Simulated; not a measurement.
# Os4Ga10Tl, r2SCAN: a self-consistent calculation at fixed positions

Program: an electronic-structure code (development build), plane waves with its own PAW datasets. The cell is a crystal's, with a point defect. It was generated, and needn't be a real material.

## Input

Lengths are in Å, energies in eV and positions fractional. Keys for the starting density, mixing and convergence are left out.

```yaml
crystal:
  lattice:
    - [9.082835, 0.187915, -0.01539]
    - [0.187915, 9.78766, -0.091356]
    - [-0.004621, -0.027433, 2.845589]
  atoms:
    - { symbol: Os, position: [0.338532, 0.804445, 0.501714] }
    - { symbol: Os, position: [0.174776, 0.321241, 0.46027] }
    - { symbol: Os, position: [0.680605, 0.186331, 0.450275] }
    - { symbol: Os, position: [0.806557, 0.674993, 0.524178] }
    - { symbol: Ga, position: [0.304622, 0.553806, 0.996867] }
    - { symbol: Ga, position: [0.414593, 0.307765, 0.041087] }
    - { symbol: Ga, position: [0.707021, 0.479642, 0.993183] }
    - { symbol: Ga, position: [0.536066, 0.710172, 0.984659] }
    - { symbol: Ga, position: [0.781905, 0.951652, 0.030336] }
    - { symbol: Ga, position: [0.945371, 0.233392, 0.009485] }
    - { symbol: Ga, position: [0.19705, 0.036724, 0.943319] }
    - { symbol: Ga, position: [0.047385, 0.795408, 0.986324] }
    - { symbol: Ga, position: [0.509731, 0.992974, 0.002883] }
    - { symbol: Ga, position: [0.009541, 0.493443, 0.986738] }
    - { symbol: Tl, position: [0.507772, 0.454101, 0.579812] }
kpoints:
  mp_grid: { grid: [2, 2, 6], shift: [0.5, 0.5, 0.5] }
magnetization:
  spin_polarized: false
scf:
  occupations: { method: fermi_dirac, width: 0.0941 }
  lower_state_search: "off"
hamiltonian:
  pseudopotentials: { kind: paw }
  xc: r2scan
basis:
  ecutwfc: 500
```

## Result

- Free energy: -94938.0496 eV per cell, -6329.2033 eV per atom (its zero depends on the PAW datasets)
- Energy extrapolated to zero smearing: -94937.8813 eV per cell
- Valence electrons: 207
- k-points at the start of the run: 12
- Spin: not polarised

Electrons near each atom are the smooth valence density's integral over a sphere (radii in Å: Os 1.40, Ga 1.40, Tl 1.40). The spheres may overlap, only waves up to 11 Å⁻¹ are summed, and the values aren't ionic charges.

| Atom | Electrons |
|---|---|
| Os 1 | 14.81 |
| Os 2 | 14.92 |
| Os 3 | 14.63 |
| Os 4 | 14.77 |
| Ga 5 | 12.40 |
| Ga 6 | 13.00 |
| Ga 7 | 12.74 |
| Ga 8 | 12.46 |
| Ga 9 | 11.94 |
| Ga 10 | 12.01 |
| Ga 11 | 11.79 |
| Ga 12 | 11.84 |
| Ga 13 | 12.00 |
| Ga 14 | 12.09 |
| Tl 15 | 12.48 |

Long-wave Fourier components of the smooth valence density, as its integral over the cell times exp(-iG·r), in electrons:

| h k l | d, Å | Re | Im |
|---|---|---|---|
| 0 1 0 | 9.780 | -16.8 | 0.17 |
| 1 0 0 | 9.078 | -14.3 | -0.15 |
| 1 1 0 | 6.790 | -0.84 | -2.20 |
| 1 -1 0 | 6.525 | 2.69 | 5.42 |
| 0 2 0 | 4.890 | -3.82 | 8.85 |
| 2 0 0 | 4.539 | -2.97 | 0.51 |
| 1 2 0 | 4.379 | 11.4 | 2.52 |
| 1 -2 0 | 4.235 | -27.4 | 4.62 |
| 2 1 0 | 4.181 | -22.1 | -4.92 |
| 2 -1 0 | 4.056 | 6.33 | -4.95 |
| 2 2 0 | 3.395 | -13.2 | 2.20 |
| 2 -2 0 | 3.263 | -9.22 | -21.2 |
| 0 3 0 | 3.260 | 1.03 | -0.28 |
| 1 3 0 | 3.108 | -20.3 | 1.69 |

This state isn't known to be the ground state.
